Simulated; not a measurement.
# Ru2TbGe2, r2SCAN: a self-consistent calculation at fixed positions

Program: an electronic-structure code (development build), plane waves with its own PAW datasets. The cell is disordered. It was generated, and needn't be a real material.

## Input

Lengths are in Å, energies in eV and positions fractional. Keys for the starting density, mixing and convergence are left out.

```yaml
crystal:
  lattice:
    - [4.295312, -1.243864, 0.122512]
    - [0.475583, 4.78274, -1.35824]
    - [0.034008, 0.149071, 4.165814]
  atoms:
    - { symbol: Ru, position: [0.690025, 0.09135, 0.221368] }
    - { symbol: Ru, position: [0.771285, 0.420101, 0.80541] }
    - { symbol: Tb, position: [0.265485, 0.46275, 0.247102] }
    - { symbol: Ge, position: [0.682703, 0.841775, 0.6537] }
    - { symbol: Ge, position: [0.17229, 0.998665, 0.508113] }
kpoints:
  mp_grid: { grid: [4, 4, 5], shift: [0.0, 0.0, 0.5] }
magnetization:
  spin_polarized: false
scf:
  occupations: { method: fermi_dirac, width: 0.1168 }
  lower_state_search: standard
hamiltonian:
  pseudopotentials: { kind: paw }
  xc: r2scan
basis:
  ecutwfc: 500
```

## Result

- Free energy: -30337.3086 eV per cell, -6067.4617 eV per atom (its zero depends on the PAW datasets)
- Energy extrapolated to zero smearing: -30337.1877 eV per cell
- Valence electrons: 79
- k-points at the start of the run: 42
- Spin: not polarised

Electrons near each atom are the smooth valence density's integral over a sphere (radii in Å: Ru 1.40, Tb 1.40, Ge 1.40). The spheres may overlap, only waves up to 11 Å⁻¹ are summed, and the values aren't ionic charges.

| Atom | Electrons |
|---|---|
| Ru 1 | 15.47 |
| Ru 2 | 15.20 |
| Tb 3 | 17.05 |
| Ge 4 | 13.58 |
| Ge 5 | 13.22 |

Long-wave Fourier components of the smooth valence density, as its integral over the cell times exp(-iG·r), in electrons:

| h k l | d, Å | Re | Im |
|---|---|---|---|
| 0 1 0 | 4.772 | 3.03 | -6.79 |
| 1 0 0 | 4.398 | -3.71 | 9.86 |
| 0 0 1 | 4.049 | -11.0 | -4.86 |
| 1 -1 0 | 3.573 | -0.78 | 9.38 |
| 0 1 -1 | 3.526 | -4.38 | -7.70 |
| 1 0 -1 | 3.007 | 16.1 | 5.38 |
| 1 1 0 | 2.976 | -1.09 | 4.83 |
| 1 0 1 | 2.951 | -20.7 | 10.9 |
| 1 -1 1 | 2.924 | 6.58 | 5.52 |
| 0 1 1 | 2.780 | -23.3 | -6.59 |
| 1 1 -1 | 2.605 | -22.8 | 10.3 |
| 1 -1 -1 | 2.487 | -23.6 | -0.43 |
| 0 2 0 | 2.386 | 20.4 | 11.7 |
| 0 2 -1 | 2.308 | 10.0 | 6.37 |

This state isn't known to be the ground state.
